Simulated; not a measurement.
# Rb2Cl6Cu2, PBE: a self-consistent calculation at fixed positions

Program: an electronic-structure code (development build), plane waves with its own PAW datasets. The cell is a known structure type with other elements put in, then strained and with its atoms displaced. It was generated, and needn't be a real material.

## Input

Lengths are in Å, energies in eV and positions fractional. Keys for the starting density, mixing and convergence are left out.

```yaml
crystal:
  lattice:
    - [7.242345, 0.068003, 0.087183]
    - [-3.56228, 6.196733, -0.172273]
    - [0.074033, -0.126178, 6.084925]
  atoms:
    - { symbol: Rb, position: [0.37854, 0.68512, 0.760167] }
    - { symbol: Rb, position: [0.661395, 0.324617, 0.235135] }
    - { symbol: Cl, position: [0.144839, 0.859965, 0.239612] }
    - { symbol: Cl, position: [0.345242, 0.199229, 0.771855] }
    - { symbol: Cl, position: [0.144066, 0.301094, 0.211269] }
    - { symbol: Cl, position: [0.86132, 0.187675, 0.784755] }
    - { symbol: Cl, position: [0.651124, 0.830661, 0.206352] }
    - { symbol: Cl, position: [0.862922, 0.684029, 0.697773] }
    - { symbol: Cu, position: [0.004808, 0.983966, 0.996984] }
    - { symbol: Cu, position: [0.988507, 0.984397, 0.506303] }
kpoints:
  mp_grid: { grid: [3, 3, 3], shift: [0.0, 0.0, 0.5] }
magnetization:
  spin_polarized: false
scf:
  occupations: { method: fermi_dirac }
  lower_state_search: "off"
hamiltonian:
  pseudopotentials: { kind: paw }
  xc: pbe
basis:
  ecutwfc: 420
```

## Result

- Free energy: -26272.1920 eV per cell, -2627.2192 eV per atom (its zero depends on the PAW datasets)
- Energy extrapolated to zero smearing: -26272.0276 eV per cell
- Valence electrons: 98
- k-points at the start of the run: 14
- Spin: not polarised

Electrons near each atom are the smooth valence density's integral over a sphere (radii in Å: Rb 1.40, Cl 1.28, Cu 1.40). The spheres may overlap, only waves up to 11 Å⁻¹ are summed, and the values aren't ionic charges.

| Atom | Electrons |
|---|---|
| Rb 1 | 7.43 |
| Rb 2 | 7.43 |
| Cl 3 | 6.24 |
| Cl 4 | 6.16 |
| Cl 5 | 6.17 |
| Cl 6 | 6.15 |
| Cl 7 | 6.17 |
| Cl 8 | 6.21 |
| Cu 9 | 18.38 |
| Cu 10 | 18.25 |

Long-wave Fourier components of the smooth valence density, as the integral over the cell of the density times exp(-iG·r), in electrons:

| h k l | d, Å | Re | Im |
|---|---|---|---|
| 1 0 0 | 6.313 | 34.4 | 1.50 |
| 0 1 0 | 6.226 | 35.5 | 2.02 |
| 1 -1 0 | 6.206 | 36.9 | -2.38 |
| 0 0 1 | 6.080 | 4.79 | 0.95 |
| 0 1 -1 | 4.443 | 3.67 | -1.79 |
| 1 -1 1 | 4.437 | -3.13 | 3.17 |
| 1 0 1 | 4.380 | 0.78 | -2.58 |
| 1 0 -1 | 4.378 | -3.14 | -2.53 |
| 0 1 1 | 4.262 | -0.84 | -4.13 |
| 1 -1 -1 | 4.255 | 2.73 | 0.93 |
| 1 1 0 | 3.632 | 32.1 | 1.27 |
| 2 -1 0 | 3.620 | 32.0 | -6.70 |
| 1 -2 0 | 3.571 | 32.2 | -5.84 |
| 2 0 0 | 3.156 | 22.0 | 1.74 |

This state isn't known to be the ground state.
